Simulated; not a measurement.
# YbBr2, HSE06: a self-consistent calculation at fixed positions

Program: an electronic-structure code (development build), plane waves with its own PAW datasets. The cell is a known structure type with other elements put in, at an estimated volume. It was generated, and needn't be a real material.

## Input

Lengths are in Å, energies in eV and positions fractional. Keys for the starting density, mixing and convergence are left out.

```yaml
crystal:
  lattice:
    - [4.04902, 0.0, 0.0]
    - [-2.02451, 3.506557, 0.0]
    - [0.0, 0.0, 6.561108]
  atoms:
    - { symbol: Yb, position: [0.0, 0.0, 0.0], spin: 1.0 }
    - { symbol: Br, position: [0.33333, 0.66667, 0.25] }
    - { symbol: Br, position: [0.66667, 0.33333, 0.75] }
kpoints:
  mp_grid: { grid: [3, 3, 2], shift: [0, 0, 0] }
magnetization:
  spin_polarized: true
scf:
  occupations: { method: fermi_dirac }
hamiltonian:
  pseudopotentials: { kind: paw }
  xc: hse06
basis:
  ecutwfc: 420
```

## Result

The hybrid ran on the mesh above. Its free energy and density were then corrected to a 5×5×3 mesh, by adding the change that a PBE run showed between the two meshes.

- Free energy: -19370.1816 eV per cell, -6456.7272 eV per atom (its zero depends on the PAW datasets)
- Valence electrons: 38
- k-points at the start of the run: 6
- Spin: collinear, with every site's spin moment under 0.01 μB

Electrons near each atom are the smooth valence density's integral over a sphere (radii in Å: Yb 1.40, Br 1.40). The spheres may overlap, only waves up to 11 Å⁻¹ are summed, and the values aren't ionic charges.

| Atom | Electrons |
|---|---|
| Yb 1 | 22.15 |
| Br 2 | 6.17 |
| Br 3 | 6.17 |

Long-wave Fourier components of the smooth valence density, as the integral over the cell of the density times exp(-iG·r), in electrons:

| h k l | d, Å | Re | Im |
|---|---|---|---|
| 0 0 1 | 6.561 | 21.7 | 0.00 |
| 0 1 0 | 3.507 | 14.2 | 0.00 |
| 1 0 0 | 3.507 | 14.2 | 0.00 |
| 1 -1 0 | 3.507 | 14.2 | 0.00 |
| 0 0 2 | 3.281 | 10.7 | 0.00 |
| 0 1 1 | 3.093 | 22.1 | 0.00 |
| 0 1 -1 | 3.093 | 11.5 | 0.00 |
| 1 0 1 | 3.093 | 11.5 | 0.00 |
| 1 0 -1 | 3.093 | 22.1 | 0.00 |
| 1 -1 1 | 3.093 | 22.1 | 0.00 |
| 1 -1 -1 | 3.093 | 11.5 | 0.00 |
| 0 1 2 | 2.396 | 16.1 | 0.00 |
| 0 1 -2 | 2.396 | 15.8 | 0.00 |
| 1 0 2 | 2.396 | 15.8 | 0.00 |

This state isn't known to be the ground state.
